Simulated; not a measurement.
# O6H2Y2Ga, r2SCAN: a self-consistent calculation at fixed positions

Program: an electronic-structure code (development build), plane waves with its own PAW datasets. The cell is a crystal's, with a point defect. It was generated, and needn't be a real material.

## Input

Lengths are in Å, energies in eV and positions fractional. Keys for the starting density, mixing and convergence are left out.

```yaml
crystal:
  lattice:
    - [6.400334, 0.060531, -0.045683]
    - [0.048478, 5.089128, 0.047176]
    - [-1.325169, 0.024703, 3.935563]
  atoms:
    - { symbol: O, position: [0.392452, 0.245592, 0.339945] }
    - { symbol: O, position: [0.623536, 0.735129, 0.690206] }
    - { symbol: H, position: [0.248318, 0.252216, 0.964522] }
    - { symbol: H, position: [0.739824, 0.760466, 0.999949] }
    - { symbol: "Y", position: [0.776561, 0.259496, 0.611982] }
    - { symbol: "Y", position: [0.218476, 0.732213, 0.356712] }
    - { symbol: O, position: [0.179342, 0.010448, 0.86756] }
    - { symbol: O, position: [0.826762, 0.524745, 0.162039] }
    - { symbol: O, position: [0.815162, 0.981907, 0.168467] }
    - { symbol: O, position: [0.184948, 0.480734, 0.843436] }
    - { symbol: Ga, position: [0.690606, 0.751417, 0.248794] }
kpoints:
  mp_grid: { grid: [3, 4, 5], shift: [0.5, 0.5, 0.0] }
magnetization:
  spin_polarized: true
scf:
  occupations: { method: gaussian, width: 0.0207 }
hamiltonian:
  pseudopotentials: { kind: paw }
  xc: r2scan
total_charge: -1
basis:
  ecutwfc: 500
```

## Result

- Free energy: -14940.8213 eV per cell, -1358.2565 eV per atom (its zero depends on the PAW datasets)
- Energy extrapolated to zero smearing: -14940.8213 eV per cell
- Valence electrons: 74
- k-points at the start of the run: 30
- Spin: collinear, with every site's spin moment under 0.01 μB

Electrons near each atom are the smooth valence density's integral over a sphere (radii in Å: O 0.95, H 0.66, Y 1.40, Ga 1.40). The spheres may overlap, only waves up to 11 Å⁻¹ are summed, and the values aren't ionic charges.

| Atom | Electrons |
|---|---|
| O 1 | 5.60 |
| O 2 | 5.77 |
| H 3 | 0.69 |
| H 4 | 1.07 |
| Y 5 | 8.76 |
| Y 6 | 8.70 |
| O 7 | 5.66 |
| O 8 | 6.04 |
| O 9 | 6.06 |
| O 10 | 5.70 |
| Ga 11 | 15.62 |

Long-wave Fourier components of the smooth valence density, as its integral over the cell times exp(-iG·r), in electrons:

| h k l | d, Å | Re | Im |
|---|---|---|---|
| 1 0 0 | 6.050 | 0.00 | 10.7 |
| 0 1 0 | 5.088 | -1.53 | 11.2 |
| 1 1 0 | 3.941 | -6.72 | -2.50 |
| 1 0 -1 | 3.930 | -2.85 | -4.53 |
| 0 0 1 | 3.925 | -0.99 | -11.1 |
| 1 -1 0 | 3.849 | 6.46 | 3.03 |
| 0 1 1 | 3.137 | 11.7 | 1.10 |
| 1 -1 -1 | 3.115 | 11.1 | 7.13 |
| 1 1 -1 | 3.105 | -12.3 | -9.27 |
| 0 1 -1 | 3.080 | -9.19 | 2.81 |
| 2 0 0 | 3.025 | -28.1 | -6.45 |
| 2 0 -1 | 2.896 | -12.0 | -7.93 |
| 1 0 1 | 2.891 | 15.6 | 1.44 |
| 2 1 0 | 2.628 | 16.0 | -7.27 |

This state isn't known to be the ground state.
